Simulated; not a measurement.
# P10La2, PBE: a self-consistent calculation at fixed positions

Program: an electronic-structure code (development build), plane waves with its own PAW datasets. The cell is disordered. It was generated, and needn't be a real material.

## Input

Lengths are in Å, energies in eV and positions fractional. Keys for the starting density, mixing and convergence are left out.

```yaml
crystal:
  lattice:
    - [4.446084, -0.944753, -1.61785]
    - [0.401058, 7.318543, -0.172975]
    - [4.446042, -0.787592, 6.583549]
  atoms:
    - { symbol: P, position: [0.341993, 0.582476, 0.126732] }
    - { symbol: P, position: [0.602199, 0.600413, 0.794134] }
    - { symbol: La, position: [0.10002, 0.864492, 0.927441] }
    - { symbol: La, position: [0.762063, 0.746879, 0.408385] }
    - { symbol: P, position: [0.828619, 0.456531, 0.069754] }
    - { symbol: P, position: [0.782398, 0.130247, 0.706565] }
    - { symbol: P, position: [0.260651, 0.011485, 0.541913] }
    - { symbol: P, position: [0.419513, 0.276771, 0.954127] }
    - { symbol: P, position: [0.731267, 0.208874, 0.409739] }
    - { symbol: P, position: [0.292803, 0.341994, 0.669277] }
    - { symbol: P, position: [0.306794, 0.319316, 0.322518] }
    - { symbol: P, position: [0.541344, 0.045061, 0.15469] }
kpoints:
  mp_grid: { grid: [4, 3, 3], shift: [0.0, 0.5, 0.5] }
magnetization:
  spin_polarized: false
scf:
  occupations: { method: fermi_dirac }
  lower_state_search: "off"
hamiltonian:
  pseudopotentials: { kind: paw }
  xc: pbe
basis:
  ecutwfc: 420
```

## Result

- Free energy: -20055.2762 eV per cell, -1671.2730 eV per atom (its zero depends on the PAW datasets)
- Energy extrapolated to zero smearing: -20055.1375 eV per cell
- Valence electrons: 72
- k-points at the start of the run: 19
- Spin: not polarised

Electrons near each atom are the smooth valence density's integral over a sphere (radii in Å: P 1.39, La 1.40). The spheres may overlap, only waves up to 11 Å⁻¹ are summed, and the values aren't ionic charges.

| Atom | Electrons |
|---|---|
| P 1 | 4.36 |
| P 2 | 4.29 |
| La 3 | 8.13 |
| La 4 | 8.09 |
| P 5 | 4.24 |
| P 6 | 4.25 |
| P 7 | 4.37 |
| P 8 | 4.37 |
| P 9 | 4.28 |
| P 10 | 4.21 |
| P 11 | 4.27 |
| P 12 | 4.27 |

Long-wave Fourier components of the smooth valence density, as its integral over the cell times exp(-iG·r), in electrons:

| h k l | d, Å | Re | Im |
|---|---|---|---|
| 0 0 1 | 7.706 | 2.28 | -1.10 |
| 0 1 0 | 7.251 | 2.06 | -0.93 |
| 0 1 -1 | 5.431 | -4.50 | 0.01 |
| 0 1 1 | 5.142 | -2.47 | 5.00 |
| 1 0 0 | 4.631 | -4.67 | 1.18 |
| 1 0 1 | 4.489 | 4.05 | -3.41 |
| 1 -1 0 | 4.133 | 7.51 | -7.14 |
| 1 -1 1 | 4.097 | -2.92 | -2.53 |
| 0 0 2 | 3.853 | 4.38 | 4.69 |
| 1 1 0 | 3.708 | 0.01 | 4.56 |
| 0 2 0 | 3.626 | -4.31 | 1.38 |
| 1 0 -1 | 3.596 | -1.92 | -7.38 |
| 1 1 1 | 3.588 | 9.32 | 7.92 |
| 0 1 -2 | 3.482 | 9.10 | 1.86 |

This state isn't known to be the ground state.
